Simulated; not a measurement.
# CuZn2P2O8, PBE: a self-consistent calculation at fixed positions

Program: an electronic-structure code (development build), plane waves with its own PAW datasets. The cell is a known structure type with other elements put in, then strained and with its atoms displaced. It was generated, and needn't be a real material.

## Input

Lengths are in Å, energies in eV and positions fractional. Keys for the starting density, mixing and convergence are left out.

```yaml
crystal:
  lattice:
    - [4.636293, -0.042928, 0.011838]
    - [1.803936, 5.056573, 0.096852]
    - [0.41573, 1.83629, 6.550143]
  atoms:
    - { symbol: Cu, position: [0.989266, 0.042786, 0.997434] }
    - { symbol: Zn, position: [0.279926, 0.25574, 0.284618] }
    - { symbol: Zn, position: [0.719634, 0.715835, 0.68581] }
    - { symbol: P, position: [0.381102, 0.295896, 0.799096] }
    - { symbol: P, position: [0.588455, 0.723797, 0.219169] }
    - { symbol: O, position: [0.759324, 0.400487, 0.342501] }
    - { symbol: O, position: [0.21865, 0.60328, 0.663879] }
    - { symbol: O, position: [0.299509, 0.738614, 0.143648] }
    - { symbol: O, position: [0.712332, 0.262957, 0.845223] }
    - { symbol: O, position: [0.251164, 0.224576, 0.990562] }
    - { symbol: O, position: [0.770584, 0.750938, 0.021869] }
    - { symbol: O, position: [0.354102, 0.127265, 0.640698] }
    - { symbol: O, position: [0.639975, 0.870037, 0.337976] }
kpoints:
  mp_grid: { grid: [4, 4, 3], shift: [0.5, 0.5, 0.0] }
magnetization:
  spin_polarized: false
scf:
  occupations: { method: fermi_dirac }
  lower_state_search: "off"
hamiltonian:
  pseudopotentials: { kind: paw }
  xc: pbe
basis:
  ecutwfc: 420
```

## Result

- Free energy: -19310.5204 eV per cell, -1485.4246 eV per atom (its zero depends on the PAW datasets)
- Energy extrapolated to zero smearing: -19310.4525 eV per cell
- Valence electrons: 101
- k-points at the start of the run: 24
- Spin: not polarised

Electrons near each atom are the smooth valence density's integral over a sphere (radii in Å: Cu 1.40, Zn 1.40, P 1.39, O 0.95). The spheres may overlap, only waves up to 11 Å⁻¹ are summed, and the values aren't ionic charges.

| Atom | Electrons |
|---|---|
| Cu 1 | 20.34 |
| Zn 2 | 10.86 |
| Zn 3 | 10.76 |
| P 4 | 9.97 |
| P 5 | 11.06 |
| O 6 | 5.73 |
| O 7 | 5.78 |
| O 8 | 6.05 |
| O 9 | 6.10 |
| O 10 | 6.16 |
| O 11 | 5.88 |
| O 12 | 5.74 |
| O 13 | 6.09 |

Long-wave Fourier components of the smooth valence density, as its integral over the cell times exp(-iG·r), in electrons:

| h k l | d, Å | Re | Im |
|---|---|---|---|
| 0 0 1 | 6.514 | 18.3 | -0.96 |
| 0 1 0 | 4.859 | 11.1 | -4.30 |
| 0 1 1 | 4.577 | 14.8 | -7.26 |
| 1 0 0 | 4.378 | 0.89 | 0.81 |
| 1 1 0 | 3.951 | -9.42 | -5.40 |
| 1 1 1 | 3.724 | 12.5 | -0.32 |
| 1 0 -1 | 3.700 | 24.1 | -2.49 |
| 1 0 1 | 3.571 | 11.1 | 0.98 |
| 0 1 -1 | 3.448 | 19.2 | -3.30 |
| 0 0 2 | 3.257 | -2.81 | -2.96 |
| 0 1 2 | 3.159 | 39.1 | -1.82 |
| 1 1 -1 | 3.114 | 23.4 | -3.77 |
| 1 -1 0 | 2.828 | 26.8 | 2.16 |
| 1 1 2 | 2.803 | 17.5 | 1.13 |

This state isn't known to be the ground state.
